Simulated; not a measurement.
# SiFe2VBa2P2Ag2, r2SCAN: a self-consistent calculation at fixed positions

Program: an electronic-structure code (development build), plane waves with its own PAW datasets. The cell is a stack of two films. It was generated, and needn't be a real material.

## Input

Lengths are in Å, energies in eV and positions fractional. Keys for the starting density, mixing and convergence are left out.

```yaml
crystal:
  lattice:
    - [4.226866, -0.002736, 0.061773]
    - [2.115802, -3.700225, 0.071218]
    - [0.200602, -0.151234, 13.803348]
  atoms:
    - { symbol: Si, position: [0.689118, 0.877166, 0.183032] }
    - { symbol: Fe, position: [0.380301, 0.48805, 0.129527] }
    - { symbol: Fe, position: [0.717148, 0.774992, 0.01962] }
    - { symbol: V, position: [0.026989, 0.14609, 0.075201] }
    - { symbol: Ba, position: [0.700735, 0.467892, 0.8615] }
    - { symbol: Ba, position: [0.6902, 0.451915, 0.519815] }
    - { symbol: P, position: [0.074413, 0.80567, 0.334056] }
    - { symbol: P, position: [0.401123, 0.126215, 0.695717] }
    - { symbol: Ag, position: [0.0011, 0.817895, 0.707626] }
    - { symbol: Ag, position: [0.370235, 0.115733, 0.338581] }
kpoints:
  mp_grid: { grid: [5, 5, 2], shift: [0.0, 0.5, 0.5] }
magnetization:
  spin_polarized: false
scf:
  occupations: { method: fermi_dirac }
  lower_state_search: "off"
hamiltonian:
  pseudopotentials: { kind: paw }
  xc: r2scan
basis:
  ecutwfc: 500
```

## Result

- Free energy: -41181.2574 eV per cell, -4118.1257 eV per atom (its zero depends on the PAW datasets)
- Energy extrapolated to zero smearing: -41181.1155 eV per cell
- Valence electrons: 117
- k-points at the start of the run: 25
- Spin: not polarised

Electrons near each atom are the smooth valence density's integral over a sphere (radii in Å: Si 1.40, Fe 1.40, V 1.40, Ba 1.40, P 1.39, Ag 1.40). The spheres may overlap, only waves up to 11 Å⁻¹ are summed, and the values aren't ionic charges.

| Atom | Electrons |
|---|---|
| Si 1 | 3.50 |
| Fe 2 | 15.70 |
| Fe 3 | 15.81 |
| V 4 | 12.14 |
| Ba 5 | 7.49 |
| Ba 6 | 7.36 |
| P 7 | 4.62 |
| P 8 | 4.75 |
| Ag 9 | 18.38 |
| Ag 10 | 18.39 |

Long-wave Fourier components of the smooth valence density, as its integral over the cell times exp(-iG·r), in electrons:

| h k l | d, Å | Re | Im |
|---|---|---|---|
| 0 0 1 | 13.796 | 17.3 | -11.7 |
| 0 0 2 | 6.898 | -3.36 | -16.9 |
| 0 0 3 | 4.599 | 24.4 | -32.8 |
| 0 1 0 | 3.698 | 6.50 | 6.88 |
| 1 1 0 | 3.670 | -4.99 | 7.21 |
| 1 0 0 | 3.668 | -1.78 | -0.58 |
| 0 1 1 | 3.592 | -25.2 | 6.29 |
| 1 1 1 | 3.579 | -4.34 | 6.42 |
| 1 0 1 | 3.557 | -15.2 | 30.7 |
| 0 1 -1 | 3.553 | 9.44 | 8.30 |
| 1 0 -1 | 3.532 | 16.7 | -9.36 |
| 1 1 -1 | 3.515 | 6.61 | -14.4 |
| 0 0 4 | 3.449 | -7.24 | -13.6 |
| 1 1 2 | 3.290 | 6.77 | -37.7 |

This state isn't known to be the ground state.
